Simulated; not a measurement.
# Ge4Pd4La4, PBE: a self-consistent calculation at fixed positions

Program: an electronic-structure code (development build), plane waves with its own PAW datasets. The cell is a known structure type with other elements put in, then strained and with its atoms displaced. It was generated, and needn't be a real material.

## Input

Lengths are in Å, energies in eV and positions fractional. Keys for the starting density, mixing and convergence are left out.

```yaml
crystal:
  lattice:
    - [7.06772, 0.135475, -0.072142]
    - [0.084793, 4.388403, 0.041327]
    - [-0.08025, 0.073449, 7.355692]
  atoms:
    - { symbol: Ge, position: [0.768486, 0.172026, 0.620624] }
    - { symbol: Ge, position: [0.73223, 0.727938, 0.093368] }
    - { symbol: Ge, position: [0.312694, 0.231385, 0.886103] }
    - { symbol: Ge, position: [0.237601, 0.736273, 0.388903] }
    - { symbol: Pd, position: [0.135732, 0.266824, 0.553247] }
    - { symbol: Pd, position: [0.338714, 0.746037, 0.067477] }
    - { symbol: Pd, position: [0.629361, 0.246055, 0.966052] }
    - { symbol: Pd, position: [0.852586, 0.737803, 0.43468] }
    - { symbol: La, position: [0.505435, 0.240456, 0.316083] }
    - { symbol: La, position: [0.996576, 0.760294, 0.819794] }
    - { symbol: La, position: [0.966416, 0.301995, 0.19875] }
    - { symbol: La, position: [0.472236, 0.729331, 0.690988] }
kpoints:
  mp_grid: { grid: [3, 4, 3], shift: [0.5, 0.5, 0.0] }
magnetization:
  spin_polarized: false
scf:
  occupations: { method: fermi_dirac }
  lower_state_search: "off"
hamiltonian:
  pseudopotentials: { kind: paw }
  xc: pbe
basis:
  ecutwfc: 420
```

## Result

- Free energy: -70077.9296 eV per cell, -5839.8275 eV per atom (its zero depends on the PAW datasets)
- Energy extrapolated to zero smearing: -70077.8036 eV per cell
- Valence electrons: 172
- k-points at the start of the run: 18
- Spin: not polarised

Electrons near each atom are the smooth valence density's integral over a sphere (radii in Å: Ge 1.40, Pd 1.40, La 1.40). The spheres may overlap, only waves up to 11 Å⁻¹ are summed, and the values aren't ionic charges.

| Atom | Electrons |
|---|---|
| Ge 1 | 13.24 |
| Ge 2 | 13.47 |
| Ge 3 | 13.40 |
| Ge 4 | 13.32 |
| Pd 5 | 17.46 |
| Pd 6 | 17.53 |
| Pd 7 | 17.71 |
| Pd 8 | 17.51 |
| La 9 | 8.45 |
| La 10 | 8.44 |
| La 11 | 8.55 |
| La 12 | 8.46 |

Long-wave Fourier components of the smooth valence density, as its integral over the cell times exp(-iG·r), in electrons:

| h k l | d, Å | Re | Im |
|---|---|---|---|
| 0 0 1 | 7.353 | 1.44 | -2.84 |
| 1 0 0 | 7.062 | -3.26 | 0.42 |
| 1 0 -1 | 5.150 | -32.7 | 3.17 |
| 1 0 1 | 5.039 | -29.1 | 0.32 |
| 0 1 0 | 4.385 | -0.63 | 1.68 |
| 0 1 1 | 3.800 | 23.2 | 7.04 |
| 1 1 0 | 3.792 | -0.27 | 8.56 |
| 0 1 -1 | 3.734 | -25.8 | -7.12 |
| 0 0 2 | 3.677 | 33.2 | -1.21 |
| 1 -1 0 | 3.662 | -4.49 | -0.70 |
| 2 0 0 | 3.531 | -30.5 | 8.09 |
| 1 1 1 | 3.378 | 2.74 | -0.69 |
| 1 1 -1 | 3.363 | 11.6 | 0.19 |
| 1 -1 -1 | 3.316 | -3.27 | -17.2 |

This state isn't known to be the ground state.
